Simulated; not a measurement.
# Ba2Ge2, r2SCAN: a self-consistent calculation at fixed positions

Program: an electronic-structure code (development build), plane waves with its own PAW datasets. The cell is strained, with displaced atoms. It was generated, and needn't be a real material.

## Input

Lengths are in Å, energies in eV and positions fractional. Keys for the starting density, mixing and convergence are left out.

```yaml
crystal:
  lattice:
    - [5.069242, -0.104908, -0.076533]
    - [2.658489, -6.076844, 0.056447]
    - [0.065062, 0.068192, -4.333807]
  atoms:
    - { symbol: Ba, position: [0.186091, 0.72525, 0.721553] }
    - { symbol: Ba, position: [0.827686, 0.288507, 0.313962] }
    - { symbol: Ge, position: [0.4315, 0.116882, 0.799679] }
    - { symbol: Ge, position: [0.575217, 0.907877, 0.309632] }
kpoints:
  mp_grid: { grid: [4, 3, 4], shift: [0.5, 0.0, 0.0] }
magnetization:
  spin_polarized: false
scf:
  occupations: { method: fermi_dirac }
  lower_state_search: "off"
hamiltonian:
  pseudopotentials: { kind: paw }
  xc: r2scan
basis:
  ecutwfc: 500
```

## Result

- Free energy: -20537.1393 eV per cell, -5134.2848 eV per atom (its zero depends on the PAW datasets)
- Energy extrapolated to zero smearing: -20537.1177 eV per cell
- Valence electrons: 48
- k-points at the start of the run: 24
- Spin: not polarised

Electrons near each atom are the smooth valence density's integral over a sphere (radii in Å: Ba 1.40, Ge 1.40). The spheres may overlap, only waves up to 11 Å⁻¹ are summed, and the values aren't ionic charges.

| Atom | Electrons |
|---|---|
| Ba 1 | 7.40 |
| Ba 2 | 7.39 |
| Ge 3 | 12.99 |
| Ge 4 | 13.01 |

Long-wave Fourier components of the smooth valence density, as its integral over the cell times exp(-iG·r), in electrons:

| h k l | d, Å | Re | Im |
|---|---|---|---|
| 0 1 0 | 6.018 | 17.2 | -1.44 |
| 1 1 0 | 4.739 | -13.4 | 1.45 |
| 1 0 0 | 4.599 | -16.0 | 0.23 |
| 0 0 1 | 4.331 | -3.86 | 0.59 |
| 0 1 -1 | 3.570 | -4.40 | -3.00 |
| 0 1 1 | 3.462 | 3.93 | -3.96 |
| 1 1 1 | 3.223 | -9.37 | 2.79 |
| 1 0 1 | 3.219 | 14.6 | -4.29 |
| 1 2 0 | 3.211 | -18.4 | 3.00 |
| 1 1 -1 | 3.171 | 7.27 | 1.22 |
| 1 0 -1 | 3.091 | -14.9 | -3.09 |
| 1 -1 0 | 3.083 | -15.6 | -0.48 |
| 0 2 0 | 3.009 | -1.72 | -0.17 |
| 1 2 -1 | 2.587 | 17.6 | 2.20 |

This state isn't known to be the ground state.
